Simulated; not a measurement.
# Au4Cs4O4, PBE: a self-consistent calculation at fixed positions

Program: an electronic-structure code (development build), plane waves with its own PAW datasets. The cell is a slab in vacuum. It was generated, and needn't be a real material.

## Input

Lengths are in Å, energies in eV and positions fractional. Keys for the starting density, mixing and convergence are left out.

```yaml
crystal:
  lattice:
    - [6.140556, 0.0, 0.0]
    - [-3.075717, -7.22106, 0.0]
    - [0.0, 0.0, 14.57083]
  atoms:
    - { symbol: Au, position: [0.960799, 0.469408, 0.092449] }
    - { symbol: Au, position: [0.186491, 0.799886, 0.23574] }
    - { symbol: Au, position: [0.990016, 0.499298, 0.383664] }
    - { symbol: Au, position: [0.81437, 0.176414, 0.254235] }
    - { symbol: Cs, position: [0.637166, 0.82602, 0.087995] }
    - { symbol: Cs, position: [0.685826, 0.77559, 0.394975] }
    - { symbol: Cs, position: [0.377519, 0.229297, 0.391345] }
    - { symbol: Cs, position: [0.37532, 0.233372, 0.111936] }
    - { symbol: O, position: [0.898249, 0.177849, 0.396063] }
    - { symbol: O, position: [0.895166, 0.253772, 0.107913] }
    - { symbol: O, position: [0.092182, 0.748602, 0.129616] }
    - { symbol: O, position: [0.17455, 0.793336, 0.393605] }
kpoints:
  mp_grid: { grid: [3, 3, 1], shift: [0.0, 0.5, 0.0] }
magnetization:
  spin_polarized: false
scf:
  occupations: { method: gaussian, width: 0.0123 }
  lower_state_search: "off"
hamiltonian:
  pseudopotentials: { kind: paw }
  xc: pbe
basis:
  ecutwfc: 420
```

## Result

- Free energy: -77542.5650 eV per cell, -6461.8804 eV per atom (its zero depends on the PAW datasets)
- Energy extrapolated to zero smearing: -77542.5650 eV per cell
- Valence electrons: 136
- k-points at the start of the run: 5
- Spin: not polarised

Electrons near each atom are the smooth valence density's integral over a sphere (radii in Å: Au 1.40, Cs 1.40, O 0.95). The spheres may overlap, only waves up to 11 Å⁻¹ are summed, and the values aren't ionic charges.

| Atom | Electrons |
|---|---|
| Au 1 | 18.95 |
| Au 2 | 18.64 |
| Au 3 | 17.72 |
| Au 4 | 17.80 |
| Cs 5 | 6.69 |
| Cs 6 | 6.70 |
| Cs 7 | 6.70 |
| Cs 8 | 6.70 |
| O 9 | 5.47 |
| O 10 | 6.04 |
| O 11 | 5.97 |
| O 12 | 5.48 |

Long-wave Fourier components of the smooth valence density, as its integral over the cell times exp(-iG·r), in electrons:

| h k l | d, Å | Re | Im |
|---|---|---|---|
| 0 0 1 | 14.571 | 2.45 | -95.8 |
| 0 0 2 | 7.285 | -14.1 | -0.40 |
| 0 1 0 | 7.221 | -11.2 | -2.76 |
| 0 1 1 | 6.470 | -4.17 | 0.10 |
| 0 1 -1 | 6.470 | -1.45 | -3.48 |
| 1 -1 0 | 5.652 | -52.6 | 0.58 |
| 1 0 0 | 5.649 | 46.1 | 5.51 |
| 1 -1 1 | 5.270 | -5.21 | 40.5 |
| 1 -1 -1 | 5.270 | -4.87 | -40.8 |
| 1 0 1 | 5.267 | 3.33 | -31.0 |
| 1 0 -1 | 5.267 | -0.96 | 35.4 |
| 0 1 2 | 5.129 | -17.9 | -1.25 |
| 0 1 -2 | 5.129 | -16.8 | -2.27 |
| 0 0 3 | 4.857 | 2.84 | -37.0 |

This state isn't known to be the ground state.
